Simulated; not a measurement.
# Sr2O6Ti2, a composed functional: a self-consistent calculation at fixed positions

Program: an electronic-structure code (development build), plane waves with its own PAW datasets. The cell matches entry 2310687 of the Crystallography Open Database, at 1.047 times its volume per atom.

## Input

Lengths are in Å, energies in eV and positions fractional. Keys for the starting density, mixing and convergence are left out.

```yaml
crystal:
  lattice:
    - [-2.79762578, 2.79762578, 3.9575922]
    - [2.79762578, -2.79762578, 3.9575922]
    - [2.79762578, 2.79762578, -3.9575922]
  atoms:
    - { symbol: Sr, position: [0.75, 0.25, 0.5] }
    - { symbol: Sr, position: [0.25, 0.75, 0.5] }
    - { symbol: O, position: [0.25, 0.25, 0.0] }
    - { symbol: O, position: [0.75, 0.75, 0.0] }
    - { symbol: Ti, position: [0.0, 0.0, 0.0] }
    - { symbol: Ti, position: [0.5, 0.5, 0.0] }
    - { symbol: O, position: [0.7451, 0.2451, 0.9902] }
    - { symbol: O, position: [0.2451, 0.2549, 0.5] }
    - { symbol: O, position: [0.2549, 0.7549, 0.0098] }
    - { symbol: O, position: [0.7549, 0.7451, 0.5] }
kpoints:
  mp_grid: { grid: [4, 4, 5], shift: [0.0, 0.0, 0.0] }
magnetization:
  spin_polarized: false
scf:
  occupations: { method: fermi_dirac }
hamiltonian:
  pseudopotentials: { kind: paw }
  xc:
    exchange: { pbe: { weight: 1.0, kappa: 0.779, mu: 0.1286 } }
    correlation: { pbe: 1.0 }
basis:
  ecutwfc: 420
```

## Result

- Free energy: -15296.2616 eV per cell, -1529.6262 eV per atom (its zero depends on the PAW datasets)
- Energy extrapolated to zero smearing: -15296.2616 eV per cell
- Valence electrons: 80
- k-points at the start of the run: 27
- Spin: not polarised

Electrons near each atom are the smooth valence density's integral over a sphere (radii in Å: Sr 1.40, O 0.95, Ti 1.40). The spheres may overlap, only waves up to 11 Å⁻¹ are summed, and the values aren't ionic charges.

| Atom | Electrons |
|---|---|
| Sr 1 | 8.03 |
| Sr 2 | 8.03 |
| O 3 | 5.68 |
| O 4 | 5.68 |
| Ti 5 | 11.87 |
| Ti 6 | 11.87 |
| O 7 | 5.68 |
| O 8 | 5.68 |
| O 9 | 5.68 |
| O 10 | 5.68 |

Long-wave Fourier components of the smooth valence density, as its integral over the cell times exp(-iG·r), in electrons:

| h k l | d, Å | Re | Im |
|---|---|---|---|
| 1 1 -1 | 3.958 | 15.3 | 0.00 |
| 0 0 1 | 3.956 | 15.2 | 0.00 |
| 1 -1 0 | 3.956 | 15.2 | 0.00 |
| 0 2 -1 | 2.798 | 13.4 | 0.00 |
| 1 1 0 | 2.798 | 13.4 | 0.00 |
| 1 1 -2 | 2.798 | 13.4 | 0.00 |
| 2 0 -1 | 2.798 | 13.4 | 0.00 |
| 1 -1 1 | 2.798 | 13.4 | 0.00 |
| 1 -1 -1 | 2.798 | 13.4 | 0.00 |
| 0 1 1 | 2.386 | 0.92 | 0.00 |
| 0 1 -2 | 2.386 | -0.92 | 0.00 |
| 1 0 1 | 2.386 | -0.92 | 0.00 |
| 1 0 -2 | 2.386 | 0.92 | 0.00 |
| 1 -2 0 | 2.386 | -0.92 | 0.00 |

This state isn't known to be the ground state.
